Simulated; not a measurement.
# S4La2KRb, PBE: a self-consistent calculation at fixed positions

Program: an electronic-structure code (development build), plane waves with its own PAW datasets. The cell is a crystal's, with a point defect. It was generated, and needn't be a real material.

## Input

Lengths are in Å, energies in eV and positions fractional. Keys for the starting density, mixing and convergence are left out.

```yaml
crystal:
  lattice:
    - [6.417127, 3.527907, -0.159219]
    - [-2.321491, 3.843917, -0.037227]
    - [2.034505, 1.041944, 7.337634]
  atoms:
    - { symbol: S, position: [0.251416, 0.505392, 0.693543] }
    - { symbol: S, position: [0.746975, 0.004382, 0.723927] }
    - { symbol: S, position: [0.226313, 0.98155, 0.295054] }
    - { symbol: S, position: [0.762701, 0.520428, 0.277833] }
    - { symbol: La, position: [0.997939, 0.471219, 0.504508] }
    - { symbol: La, position: [0.494556, 0.023951, 0.497568] }
    - { symbol: K, position: [0.013219, 0.025307, 0.004734] }
    - { symbol: Rb, position: [0.509866, 0.500442, 0.997288] }
kpoints:
  mp_grid: { grid: [3, 4, 3], shift: [0.0, 0.5, 0.5] }
magnetization:
  spin_polarized: false
scf:
  occupations: { method: fermi_dirac }
  lower_state_search: "off"
hamiltonian:
  pseudopotentials: { kind: paw }
  xc: pbe
basis:
  ecutwfc: 420
```

## Result

- Free energy: -20928.3029 eV per cell, -2616.0379 eV per atom (its zero depends on the PAW datasets)
- Energy extrapolated to zero smearing: -20928.3029 eV per cell
- Valence electrons: 64
- k-points at the start of the run: 18
- Spin: not polarised

Electrons near each atom are the smooth valence density's integral over a sphere (radii in Å: S 1.32, La 1.40, K 1.40, Rb 1.40). The spheres may overlap, only waves up to 11 Å⁻¹ are summed, and the values aren't ionic charges.

| Atom | Electrons |
|---|---|
| S 1 | 5.38 |
| S 2 | 5.32 |
| S 3 | 5.35 |
| S 4 | 5.32 |
| La 5 | 8.19 |
| La 6 | 8.12 |
| K 7 | 7.84 |
| Rb 8 | 7.49 |

Long-wave Fourier components of the smooth valence density, as its integral over the cell times exp(-iG·r), in electrons:

| h k l | d, Å | Re | Im |
|---|---|---|---|
| 0 0 1 | 7.385 | -7.55 | -0.12 |
| 1 0 0 | 7.035 | 1.36 | -0.27 |
| 1 0 1 | 5.984 | -0.10 | 0.20 |
| 1 0 -1 | 4.511 | 0.39 | 2.36 |
| 0 1 0 | 4.486 | 0.47 | -2.13 |
| 0 1 -1 | 3.866 | -0.02 | 0.92 |
| 1 -1 0 | 3.842 | 0.48 | 0.06 |
| 0 1 1 | 3.804 | 1.76 | 0.45 |
| 1 1 0 | 3.726 | 0.80 | -2.00 |
| 1 0 2 | 3.718 | -0.51 | -1.94 |
| 0 0 2 | 3.692 | 9.28 | -0.66 |
| 1 -1 1 | 3.667 | 7.52 | -0.68 |
| 2 0 1 | 3.582 | 3.60 | -2.00 |
| 2 0 0 | 3.518 | 7.21 | -1.62 |

This state isn't known to be the ground state.
